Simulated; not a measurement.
# HgAl2Se4, PBEsol: a self-consistent calculation at fixed positions

Program: an electronic-structure code (development build), plane waves with its own PAW datasets. The cell is a known structure type with other elements put in, then strained and with its atoms displaced. It was generated, and needn't be a real material.

## Input

Lengths are in Å, energies in eV and positions fractional. Keys for the starting density, mixing and convergence are left out.

```yaml
crystal:
  lattice:
    - [0.010539, 5.620001, -0.034677]
    - [5.674964, 0.010539, -0.006076]
    - [2.848769, 2.849613, -5.629522]
  atoms:
    - { symbol: Hg, position: [0.996086, 0.949967, 0.035278] }
    - { symbol: Al, position: [0.757828, 0.277549, 0.4926] }
    - { symbol: Se, position: [0.367009, 0.371546, 0.764784] }
    - { symbol: Se, position: [0.642989, 0.175808, 0.257521] }
    - { symbol: Se, position: [0.852273, 0.867764, 0.739511] }
    - { symbol: Se, position: [0.143046, 0.591385, 0.24796] }
    - { symbol: Al, position: [0.469996, 0.430645, 0.038592] }
kpoints:
  mp_grid: { grid: [4, 4, 3], shift: [0.5, 0.5, 0.0] }
magnetization:
  spin_polarized: false
scf:
  occupations: { method: fermi_dirac }
  lower_state_search: "off"
hamiltonian:
  pseudopotentials: { kind: paw }
  xc: pbesol
basis:
  ecutwfc: 420
```

## Result

- Free energy: -36417.0932 eV per cell, -5202.4419 eV per atom (its zero depends on the PAW datasets)
- Energy extrapolated to zero smearing: -36417.0932 eV per cell
- Valence electrons: 90
- k-points at the start of the run: 24
- Spin: not polarised

Electrons near each atom are the smooth valence density's integral over a sphere (radii in Å: Hg 1.40, Al 1.40, Se 1.40). The spheres may overlap, only waves up to 11 Å⁻¹ are summed, and the values aren't ionic charges.

| Atom | Electrons |
|---|---|
| Hg 1 | 18.75 |
| Al 2 | 2.42 |
| Se 3 | 15.14 |
| Se 4 | 15.33 |
| Se 5 | 15.01 |
| Se 6 | 15.40 |
| Al 7 | 2.49 |

Long-wave Fourier components of the smooth valence density, as its integral over the cell times exp(-iG·r), in electrons:

| h k l | d, Å | Re | Im |
|---|---|---|---|
| 0 0 1 | 5.609 | 16.6 | -4.25 |
| 0 1 1 | 5.068 | 8.13 | 7.05 |
| 0 1 0 | 5.059 | 8.54 | -1.58 |
| 1 0 1 | 5.049 | 13.0 | -7.93 |
| 1 0 0 | 5.000 | 14.1 | 2.44 |
| 1 1 1 | 4.000 | 13.7 | -5.03 |
| 1 -1 0 | 3.986 | 15.1 | -1.63 |
| 1 1 2 | 3.273 | 12.4 | -45.1 |
| 1 -1 1 | 3.260 | 13.4 | 38.4 |
| 1 1 0 | 3.241 | 14.3 | 49.1 |
| 1 -1 -1 | 3.238 | 15.3 | -45.5 |
| 1 0 2 | 3.131 | 13.7 | -8.50 |
| 0 1 2 | 3.125 | 20.5 | -0.10 |
| 0 1 -1 | 3.119 | 13.3 | 1.66 |

This state isn't known to be the ground state.
